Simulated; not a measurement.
# S2Ag2Ti2, r2SCAN +U: a self-consistent calculation at fixed positions

Program: an electronic-structure code (development build), plane waves with its own PAW datasets. The cell is a known structure type with other elements put in, at an estimated volume. It was generated, and needn't be a real material.

## Input

Lengths are in Å, energies in eV and positions fractional. Keys for the starting density, mixing and convergence are left out.

```yaml
crystal:
  lattice:
    - [2.03609432, 3.33999682, 0.0]
    - [2.03609432, -3.33999682, 0.0]
    - [0.0, 0.0, -8.01398654]
  atoms:
    - { symbol: S, position: [0.8, 0.2, 0.75] }
    - { symbol: S, position: [0.2, 0.8, 0.25] }
    - { symbol: Ag, position: [0.0, 0.0, 0.0] }
    - { symbol: Ag, position: [0.0, 0.0, 0.5] }
    - { symbol: Ti, position: [0.46, 0.54, 0.75] }
    - { symbol: Ti, position: [0.54, 0.46, 0.25] }
kpoints:
  mp_grid: { grid: [5, 5, 3], shift: [0.5, 0.5, 0.0] }
magnetization:
  spin_polarized: true
scf:
  occupations: { method: fermi_dirac, width: 0.0322 }
hamiltonian:
  pseudopotentials: { kind: paw }
  xc: r2scan
  hubbard:
    projectors: all-electron-ortho-atomic
    sites: [{ species: Ti, l: d, u_eff: 5.9 }]
basis:
  ecutwfc: 500
```

## Result

- Free energy: -22021.6717 eV per cell, -3670.2786 eV per atom (its zero depends on the PAW datasets)
- Energy extrapolated to zero smearing: -22021.6714 eV per cell
- Valence electrons: 74
- k-points at the start of the run: 38 (the crystal's symmetry wasn't imposed)
- Spin: collinear
- Total spin moment of the cell: about 0.0 μB

Electrons near each atom are the smooth valence density's integral over a sphere (radii in Å: S 1.32, Ag 1.40, Ti 1.40). The spheres may overlap, only waves up to 11 Å⁻¹ are summed, and the values aren't ionic charges. The spin moments are the program's own, from other spheres that don't overlap.

| Atom | Electrons | Spin moment, μB |
|---|---|---|
| S 1 | 5.82 | -0.08 |
| S 2 | 5.82 | 0.08 |
| Ag 3 | 18.23 | 0.00 |
| Ag 4 | 18.23 | 0.00 |
| Ti 5 | 11.28 | 1.61 |
| Ti 6 | 11.28 | -1.61 |

Long-wave Fourier components of the smooth valence density, as its integral over the cell times exp(-iG·r), in electrons:

| h k l | d, Å | Re | Im |
|---|---|---|---|
| 0 0 2 | 4.007 | 4.51 | 0.00 |
| 1 0 0 | 3.477 | 13.8 | 0.00 |
| 0 1 0 | 3.477 | 13.8 | 0.00 |
| 1 -1 0 | 3.340 | 36.1 | 0.00 |
| 0 1 1 | 3.190 | 1.79 | 0.00 |
| 0 1 -1 | 3.190 | -1.79 | 0.00 |
| 1 0 1 | 3.190 | -1.79 | 0.00 |
| 1 0 -1 | 3.190 | 1.79 | 0.00 |
| 1 -1 1 | 3.083 | -10.5 | 0.00 |
| 1 -1 -1 | 3.083 | 10.5 | 0.00 |
| 0 1 2 | 2.626 | 34.3 | 0.00 |
| 0 1 -2 | 2.626 | 34.3 | 0.00 |
| 1 0 2 | 2.626 | 34.3 | 0.00 |
| 1 0 -2 | 2.626 | 34.3 | 0.00 |

This state isn't known to be the ground state.
